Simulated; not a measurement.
# Cs2Tm2Cd2Te6, PBE: a self-consistent calculation at fixed positions

Program: an electronic-structure code (development build), plane waves with its own PAW datasets. The cell is a slab in vacuum. It was generated, and needn't be a real material.

## Input

Lengths are in Å, energies in eV and positions fractional. Keys for the starting density, mixing and convergence are left out.

```yaml
crystal:
  lattice:
    - [14.408086, 0.0, 0.0]
    - [-0.653072, 4.332372, 0.0]
    - [0.0, 0.0, 18.755806]
  atoms:
    - { symbol: Cs, position: [0.050336, 0.448588, 0.236907] }
    - { symbol: Cs, position: [0.687806, 0.780334, 0.051687] }
    - { symbol: Tm, position: [0.342356, 0.15617, 0.142794] }
    - { symbol: Tm, position: [0.695798, 0.284876, 0.333767] }
    - { symbol: Cd, position: [0.4916, 0.668428, 0.265901] }
    - { symbol: Cd, position: [0.216124, 0.548141, 0.035218] }
    - { symbol: Te, position: [0.297036, 0.589723, 0.238517] }
    - { symbol: Te, position: [0.779382, 0.867108, 0.246016] }
    - { symbol: Te, position: [0.406269, 0.722095, 0.050023] }
    - { symbol: Te, position: [0.922175, 0.449203, 0.029474] }
    - { symbol: Te, position: [0.564802, 0.186614, 0.17995] }
    - { symbol: Te, position: [0.14214, 0.002221, 0.096069] }
kpoints:
  mp_grid: { grid: [2, 4, 1], shift: [0.5, 0.0, 0.0] }
magnetization:
  spin_polarized: false
scf:
  occupations: { method: fermi_dirac }
  lower_state_search: "off"
hamiltonian:
  pseudopotentials: { kind: paw }
  xc: pbe
basis:
  ecutwfc: 420
```

## Result

- Free energy: -95558.3153 eV per cell, -7963.1929 eV per atom (its zero depends on the PAW datasets)
- Energy extrapolated to zero smearing: -95557.8204 eV per cell
- Valence electrons: 200
- k-points at the start of the run: 4
- Spin: not polarised

Electrons near each atom are the smooth valence density's integral over a sphere (radii in Å: Cs 1.40, Tm 1.40, Cd 1.40, Te 1.40). The spheres may overlap, only waves up to 11 Å⁻¹ are summed, and the values aren't ionic charges.

| Atom | Electrons |
|---|---|
| Cs 1 | 6.68 |
| Cs 2 | 6.68 |
| Tm 3 | 20.98 |
| Tm 4 | 20.83 |
| Cd 5 | 18.66 |
| Cd 6 | 18.78 |
| Te 7 | 14.23 |
| Te 8 | 14.13 |
| Te 9 | 14.19 |
| Te 10 | 13.91 |
| Te 11 | 14.10 |
| Te 12 | 14.21 |

Long-wave Fourier components of the smooth valence density, as its integral over the cell times exp(-iG·r), in electrons:

| h k l | d, Å | Re | Im |
|---|---|---|---|
| 0 0 1 | 18.756 | 80.9 | -135 |
| 1 0 0 | 14.247 | -35.8 | -19.6 |
| 1 0 1 | 11.345 | -1.15 | -4.31 |
| 1 0 -1 | 11.345 | 6.52 | -80.2 |
| 0 0 2 | 9.378 | -26.8 | -55.7 |
| 1 0 2 | 7.833 | -13.9 | -17.3 |
| 1 0 -2 | 7.833 | 82.9 | -27.6 |
| 2 0 0 | 7.124 | -27.5 | 5.74 |
| 2 0 1 | 6.659 | -5.16 | 32.3 |
| 2 0 -1 | 6.659 | -6.03 | -2.02 |
| 0 0 3 | 6.252 | 22.8 | -2.96 |
| 1 0 3 | 5.725 | -13.0 | 7.96 |
| 1 0 -3 | 5.725 | 37.8 | 40.7 |
| 2 0 2 | 5.673 | 12.6 | 2.43 |

This state isn't known to be the ground state.
